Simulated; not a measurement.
# I6Tl2Pb2, PBE: a self-consistent calculation at fixed positions

Program: an electronic-structure code (development build), plane waves with its own PAW datasets. The cell is a slab in vacuum. It was generated, and needn't be a real material.

## Input

Lengths are in Å, energies in eV and positions fractional. Keys for the starting density, mixing and convergence are left out.

```yaml
crystal:
  lattice:
    - [7.924272, 0.0, 0.0]
    - [0.036556, 11.995466, 0.0]
    - [0.0, 0.0, 11.478813]
  atoms:
    - { symbol: I, position: [0.29653, 0.759452, 0.297188] }
    - { symbol: I, position: [0.995207, 0.241789, 0.361075] }
    - { symbol: Tl, position: [0.525062, 0.755402, 0.062988] }
    - { symbol: Tl, position: [0.594904, 0.233134, 0.238419] }
    - { symbol: I, position: [0.761089, 0.925358, 0.18659] }
    - { symbol: I, position: [0.346094, 0.441545, 0.080577] }
    - { symbol: I, position: [0.331344, 0.055288, 0.084535] }
    - { symbol: I, position: [0.789284, 0.545632, 0.1915] }
    - { symbol: Pb, position: [0.155689, 0.00298, 0.348719] }
    - { symbol: Pb, position: [0.139694, 0.506015, 0.302014] }
kpoints:
  mp_grid: { grid: [3, 2, 1], shift: [0.0, 0.0, 0.0] }
magnetization:
  spin_polarized: false
scf:
  occupations: { method: fermi_dirac }
  lower_state_search: "off"
hamiltonian:
  pseudopotentials: { kind: paw }
  xc: pbe
basis:
  ecutwfc: 420
```

## Result

- Free energy: -91782.8424 eV per cell, -9178.2842 eV per atom (its zero depends on the PAW datasets)
- Energy extrapolated to zero smearing: -91782.8415 eV per cell
- Valence electrons: 156
- k-points at the start of the run: 4
- Spin: not polarised

Electrons near each atom are the smooth valence density's integral over a sphere (radii in Å: I 1.40, Tl 1.40, Pb 1.40). The spheres may overlap, only waves up to 11 Å⁻¹ are summed, and the values aren't ionic charges.

| Atom | Electrons |
|---|---|
| I 1 | 15.08 |
| I 2 | 15.07 |
| Tl 3 | 11.13 |
| Tl 4 | 11.09 |
| I 5 | 15.05 |
| I 6 | 15.04 |
| I 7 | 15.02 |
| I 8 | 15.05 |
| Pb 9 | 11.74 |
| Pb 10 | 11.79 |

Long-wave Fourier components of the smooth valence density, as the integral over the cell of the density times exp(-iG·r), in electrons:

| h k l | d, Å | Re | Im |
|---|---|---|---|
| 0 1 0 | 11.995 | 2.51 | 0.91 |
| 0 0 1 | 11.479 | 26.0 | -115 |
| 0 1 1 | 8.293 | -2.00 | 9.63 |
| 0 1 -1 | 8.293 | -5.14 | 10.6 |
| 1 0 0 | 7.924 | -6.49 | -21.6 |
| 1 1 0 | 6.621 | -3.85 | -16.2 |
| 1 -1 0 | 6.603 | -2.77 | 11.9 |
| 1 0 1 | 6.521 | -45.5 | 0.12 |
| 1 0 -1 | 6.521 | -29.1 | 6.39 |
| 0 2 0 | 5.998 | 15.7 | 1.77 |
| 0 0 2 | 5.739 | -36.5 | -14.4 |
| 1 1 1 | 5.735 | -26.1 | 9.01 |
| 1 1 -1 | 5.735 | -11.8 | 9.96 |
| 1 -1 1 | 5.723 | 20.4 | 5.02 |

This state isn't known to be the ground state.
